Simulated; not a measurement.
# TaSe2Pb, PBE: a self-consistent calculation at fixed positions

Program: an electronic-structure code (development build), plane waves with its own PAW datasets. The cell is strained, with displaced atoms. It was generated, and needn't be a real material.

## Input

Lengths are in Å, energies in eV and positions fractional. Keys for the starting density, mixing and convergence are left out.

```yaml
crystal:
  lattice:
    - [3.417754, 0.015909, -0.029345]
    - [-1.695099, 2.957779, 0.05665]
    - [-0.079761, 0.131745, 9.587987]
  atoms:
    - { symbol: Ta, position: [0.347908, 0.671677, 0.499638] }
    - { symbol: Se, position: [0.989856, 0.985919, 0.313977] }
    - { symbol: Se, position: [0.012032, 0.019816, 0.689846] }
    - { symbol: Pb, position: [0.990604, 0.989627, 0.996548] }
kpoints:
  mp_grid: { grid: [6, 6, 2], shift: [0.0, 0.0, 0.5] }
magnetization:
  spin_polarized: false
scf:
  occupations: { method: methfessel_paxton, width: 0.0746 }
  lower_state_search: "off"
hamiltonian:
  pseudopotentials: { kind: paw }
  xc: pbe
basis:
  ecutwfc: 420
```

## Result

- Free energy: -32779.2055 eV per cell, -8194.8014 eV per atom (its zero depends on the PAW datasets)
- Energy extrapolated to zero smearing: -32779.2046 eV per cell
- Valence electrons: 59
- k-points at the start of the run: 36
- Spin: not polarised

Electrons near each atom are the smooth valence density's integral over a sphere (radii in Å: Ta 1.40, Se 1.40, Pb 1.40). The spheres may overlap, only waves up to 11 Å⁻¹ are summed, and the values aren't ionic charges.

| Atom | Electrons |
|---|---|
| Ta 1 | 11.11 |
| Se 2 | 15.11 |
| Se 3 | 15.09 |
| Pb 4 | 11.94 |

Long-wave Fourier components of the smooth valence density, as the integral over the cell of the density times exp(-iG·r), in electrons:

| h k l | d, Å | Re | Im |
|---|---|---|---|
| 0 0 1 | 9.584 | -10.7 | 0.39 |
| 0 0 2 | 4.792 | 0.97 | 0.96 |
| 0 0 3 | 3.195 | 22.0 | -0.29 |
| 1 0 0 | 2.973 | 25.2 | -4.96 |
| 0 1 0 | 2.965 | 25.7 | 5.75 |
| 1 -1 0 | 2.949 | 25.9 | 5.92 |
| 0 1 1 | 2.855 | 4.05 | -4.60 |
| 1 -1 -1 | 2.841 | 2.46 | -5.81 |
| 1 0 -1 | 2.840 | 1.23 | 5.15 |
| 1 0 1 | 2.839 | 3.88 | 5.64 |
| 0 1 -1 | 2.810 | -0.18 | -4.91 |
| 1 -1 1 | 2.796 | 0.97 | -5.20 |
| 0 1 2 | 2.554 | -11.5 | 5.90 |
| 1 -1 -2 | 2.544 | -10.4 | 3.84 |

This state isn't known to be the ground state.
